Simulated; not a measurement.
# V4O6, PBEsol +U: a self-consistent calculation at fixed positions

Program: an electronic-structure code (development build), plane waves with its own PAW datasets. The cell is strained, with displaced atoms. It was generated, and needn't be a real material.

## Input

Lengths are in Å, energies in eV and positions fractional. Keys for the starting density, mixing and convergence are left out.

```yaml
crystal:
  lattice:
    - [5.38623689, -0.07688822, -0.06676655]
    - [3.11756424, 4.31267447, -0.03934498]
    - [3.10654741, 1.57237171, 4.00397629]
  atoms:
    - { symbol: V, position: [0.10305893, 0.09457501, 0.10014547], spin: 2.0 }
    - { symbol: V, position: [0.40468346, 0.39071469, 0.40168283], spin: -2.0 }
    - { symbol: V, position: [0.8988663, 0.90158792, 0.89679537], spin: 2.0 }
    - { symbol: V, position: [0.59892832, 0.60356348, 0.5987312], spin: -2.0 }
    - { symbol: O, position: [0.69958007, 0.80356464, 0.25091828], spin: 0.0 }
    - { symbol: O, position: [0.24316283, 0.69749235, 0.80837233], spin: 0.0 }
    - { symbol: O, position: [0.79949345, 0.25197509, 0.69391061], spin: 0.0 }
    - { symbol: O, position: [0.29815289, 0.20401567, 0.74683037], spin: 0.0 }
    - { symbol: O, position: [0.75094421, 0.30261172, 0.19764312], spin: 0.0 }
    - { symbol: O, position: [0.19605645, 0.75353302, 0.29742441], spin: 0.0 }
kpoints:
  mp_grid: { grid: [5, 5, 5], shift: [0.0, 0.0, 0.0] }
magnetization:
  spin_polarized: true
scf:
  occupations: { method: fermi_dirac }
hamiltonian:
  pseudopotentials: { kind: paw }
  xc: pbesol
  hubbard:
    projectors: all-electron-ortho-atomic
    sites: [{ species: V, l: d, u_eff: 1.31 }]
    double_counting: amf
basis:
  ecutwfc: 420
```

## Result

- Free energy: -14879.7616 eV per cell, -1487.9762 eV per atom (its zero depends on the PAW datasets)
- Energy extrapolated to zero smearing: -14879.6768 eV per cell
- Valence electrons: 88
- k-points at the start of the run: 63
- Spin: collinear
- Total spin moment of the cell: about 0.0 μB

Electrons near each atom are the smooth valence density's integral over a sphere (radii in Å: V 1.40, O 0.95). The spheres may overlap, only waves up to 11 Å⁻¹ are summed, and the values aren't ionic charges. The spin moments are the program's own, from other spheres that don't overlap.

| Atom | Electrons | Spin moment, μB |
|---|---|---|
| V 1 | 17.97 | -0.11 |
| V 2 | 17.82 | -0.12 |
| V 3 | 17.90 | 0.11 |
| V 4 | 17.74 | 0.12 |
| O 5 | 6.62 | -0.01 |
| O 6 | 6.51 | -0.01 |
| O 7 | 6.61 | -0.01 |
| O 8 | 6.69 | 0.01 |
| O 9 | 6.53 | 0.01 |
| O 10 | 6.61 | 0.01 |

Long-wave Fourier components of the smooth valence density, as its integral over the cell times exp(-iG·r), in electrons:

| h k l | d, Å | Re | Im |
|---|---|---|---|
| 1 1 1 | 4.518 | 0.26 | -0.07 |
| 1 0 0 | 4.116 | 0.04 | 0.12 |
| 0 1 0 | 4.046 | 0.61 | -0.15 |
| 0 0 1 | 4.042 | -0.14 | 0.01 |
| 1 1 0 | 3.619 | 20.3 | 0.37 |
| 0 1 1 | 3.606 | 20.1 | 0.34 |
| 1 0 1 | 3.603 | 20.7 | -0.33 |
| 2 1 1 | 2.681 | -32.4 | -0.17 |
| 1 2 1 | 2.643 | -32.1 | -0.31 |
| 1 1 2 | 2.635 | -31.9 | -0.62 |
| 1 0 -1 | 2.474 | 20.8 | -0.73 |
| 1 -1 0 | 2.470 | 20.7 | -0.86 |
| 0 1 -1 | 2.442 | 20.2 | 0.97 |
| 2 2 1 | 2.297 | -0.47 | -0.12 |

This state isn't known to be the ground state.
